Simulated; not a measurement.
# ScNiO6N3, r2SCAN +U: a self-consistent calculation at fixed positions

Program: an electronic-structure code (development build), plane waves with its own PAW datasets. The cell is a known structure type with other elements put in, at an estimated volume. It was generated, and needn't be a real material.

## Input

Lengths are in Å, energies in eV and positions fractional. Keys for the starting density, mixing and convergence are left out.

```yaml
crystal:
  lattice:
    - [3.49478543, 2.01771554, 2.80259792]
    - [-3.49478543, 2.01771554, 2.80259792]
    - [0.0, -4.03543208, 2.80259792]
  atoms:
    - { symbol: Sc, position: [0.6396, 0.6395, 0.6396] }
    - { symbol: Ni, position: [0.1096, 0.1095, 0.1096] }
    - { symbol: O, position: [0.9275, 0.1641, 0.6814] }
    - { symbol: O, position: [0.6814, 0.9275, 0.1641] }
    - { symbol: O, position: [0.1641, 0.6814, 0.9275] }
    - { symbol: "N", position: [0.1245, 0.1745, 0.5631] }
    - { symbol: "N", position: [0.5631, 0.1245, 0.1745] }
    - { symbol: "N", position: [0.1745, 0.5631, 0.1245] }
    - { symbol: O, position: [0.3232, 0.1657, 0.6846] }
    - { symbol: O, position: [0.6846, 0.3232, 0.1657] }
    - { symbol: O, position: [0.1657, 0.6846, 0.3232] }
kpoints:
  mp_grid: { grid: [4, 4, 4], shift: [0.0, 0.0, 0.0] }
magnetization:
  spin_polarized: false
scf:
  occupations: { method: fermi_dirac, width: 0.0706 }
  lower_state_search: "off"
hamiltonian:
  pseudopotentials: { kind: paw }
  xc: r2scan
  hubbard:
    projectors: all-electron-ortho-atomic
    sites: [{ species: Ni, l: d, u: 6.96, j: 0.87 }]
basis:
  ecutwfc: 500
```

## Result

- Free energy: -12532.5601 eV per cell, -1139.3236 eV per atom (its zero depends on the PAW datasets)
- Energy extrapolated to zero smearing: -12532.4749 eV per cell
- Valence electrons: 80
- k-points at the start of the run: 36
- Spin: not polarised

Electrons near each atom are the smooth valence density's integral over a sphere (radii in Å: Sc 1.40, Ni 1.38, O 0.95, N 1.02). The spheres may overlap, only waves up to 11 Å⁻¹ are summed, and the values aren't ionic charges.

| Atom | Electrons |
|---|---|
| Sc 1 | 9.10 |
| Ni 2 | 17.49 |
| O 3 | 6.30 |
| O 4 | 6.30 |
| O 5 | 6.30 |
| N 6 | 7.04 |
| N 7 | 7.04 |
| N 8 | 7.04 |
| O 9 | 6.28 |
| O 10 | 6.28 |
| O 11 | 6.28 |

Eigenvalues of the Hubbard occupation matrices (for one spin):

- Ni 2 3d: 0.74 0.75 0.98 0.98 0.98

Long-wave Fourier components of the smooth valence density, as its integral over the cell times exp(-iG·r), in electrons:

| h k l | d, Å | Re | Im |
|---|---|---|---|
| 0 0 1 | 4.912 | 11.6 | -10.8 |
| 0 1 0 | 4.912 | 11.6 | -10.8 |
| 1 0 0 | 4.912 | 11.6 | -10.8 |
| 0 1 -1 | 3.495 | 9.72 | 2.83 |
| 1 0 -1 | 3.495 | 9.72 | -2.81 |
| 1 -1 0 | 3.495 | 9.72 | 2.80 |
| 0 1 1 | 3.453 | 4.53 | -10.2 |
| 1 0 1 | 3.453 | 4.52 | -10.2 |
| 1 1 0 | 3.453 | 4.53 | -10.2 |
| 1 1 -1 | 2.848 | -3.14 | 7.58 |
| 1 -1 1 | 2.848 | -3.14 | 7.57 |
| 1 -1 -1 | 2.848 | -3.14 | -7.58 |
| 1 1 1 | 2.803 | 11.8 | -0.63 |
| 0 0 2 | 2.456 | -6.94 | -29.8 |

This state isn't known to be the ground state.
